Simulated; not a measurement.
# Bi2Te2S6, a composed functional: a self-consistent calculation at fixed positions

Program: an electronic-structure code (development build), plane waves with its own PAW datasets. The cell is a known structure type with other elements put in, at an estimated volume. It was generated, and needn't be a real material.

## Input

Lengths are in Å, energies in eV and positions fractional. Keys for the starting density, mixing and convergence are left out.

```yaml
crystal:
  lattice:
    - [3.345022, 5.793746, 0.0]
    - [-3.345022, 5.793746, 0.0]
    - [-3.345022, 1.931245, 6.983132]
  atoms:
    - { symbol: Bi, position: [0.3291, 0.3418, 0.9873] }
    - { symbol: Bi, position: [0.67128, 0.65744, 0.01394] }
    - { symbol: Te, position: [0.0567, 0.8866, 0.17] }
    - { symbol: Te, position: [0.9424, 0.1152, 0.8271] }
    - { symbol: S, position: [0.7651, 0.1362, 0.2603] }
    - { symbol: S, position: [0.0987, 0.5048, 0.2603] }
    - { symbol: S, position: [0.3965, 0.8384, 0.2603] }
    - { symbol: S, position: [0.2303, 0.8648, 0.7413] }
    - { symbol: S, position: [0.9049, 0.489, 0.7413] }
    - { symbol: S, position: [0.6061, 0.1636, 0.7413] }
kpoints:
  mp_grid: { grid: [3, 4, 3], shift: [0.0, 0.5, 0.5] }
magnetization:
  spin_polarized: false
scf:
  occupations: { method: fermi_dirac }
  lower_state_search: "off"
hamiltonian:
  pseudopotentials: { kind: paw }
  xc: { exchange: { slater: 0.26, rpbe: 0.74 }, correlation: pbesol }
basis:
  ecutwfc: 420
```

## Result

- Free energy: -43877.7490 eV per cell, -4387.7749 eV per atom (its zero depends on the PAW datasets)
- Energy extrapolated to zero smearing: -43877.6063 eV per cell
- Valence electrons: 98
- k-points at the start of the run: 18
- Spin: not polarised

Electrons near each atom are the smooth valence density's integral over a sphere (radii in Å: Bi 1.40, Te 1.40, S 1.32). The spheres may overlap, only waves up to 11 Å⁻¹ are summed, and the values aren't ionic charges.

| Atom | Electrons |
|---|---|
| Bi 1 | 12.65 |
| Bi 2 | 12.65 |
| Te 3 | 14.85 |
| Te 4 | 14.95 |
| S 5 | 5.40 |
| S 6 | 5.40 |
| S 7 | 5.40 |
| S 8 | 5.44 |
| S 9 | 5.44 |
| S 10 | 5.44 |

Long-wave Fourier components of the smooth valence density, as its integral over the cell times exp(-iG·r), in electrons:

| h k l | d, Å | Re | Im |
|---|---|---|---|
| 0 0 1 | 6.983 | 37.2 | 0.01 |
| 0 1 1 | 5.584 | 14.6 | 0.10 |
| 1 0 0 | 5.584 | 14.6 | 0.08 |
| 1 1 0 | 5.584 | 14.6 | -0.08 |
| 0 1 0 | 5.070 | 8.23 | -0.37 |
| 1 0 -1 | 5.070 | 8.22 | -0.38 |
| 1 1 1 | 5.070 | 8.22 | 0.38 |
| 1 1 -1 | 3.885 | -6.34 | -0.27 |
| 0 1 2 | 3.885 | -6.33 | 0.28 |
| 1 0 1 | 3.885 | -6.34 | 0.27 |
| 0 0 2 | 3.492 | -12.8 | -0.15 |
| 0 1 -1 | 3.395 | -16.5 | 0.02 |
| 1 0 -2 | 3.395 | -16.5 | 0.02 |
| 1 1 2 | 3.395 | -16.5 | -0.02 |

This state isn't known to be the ground state.
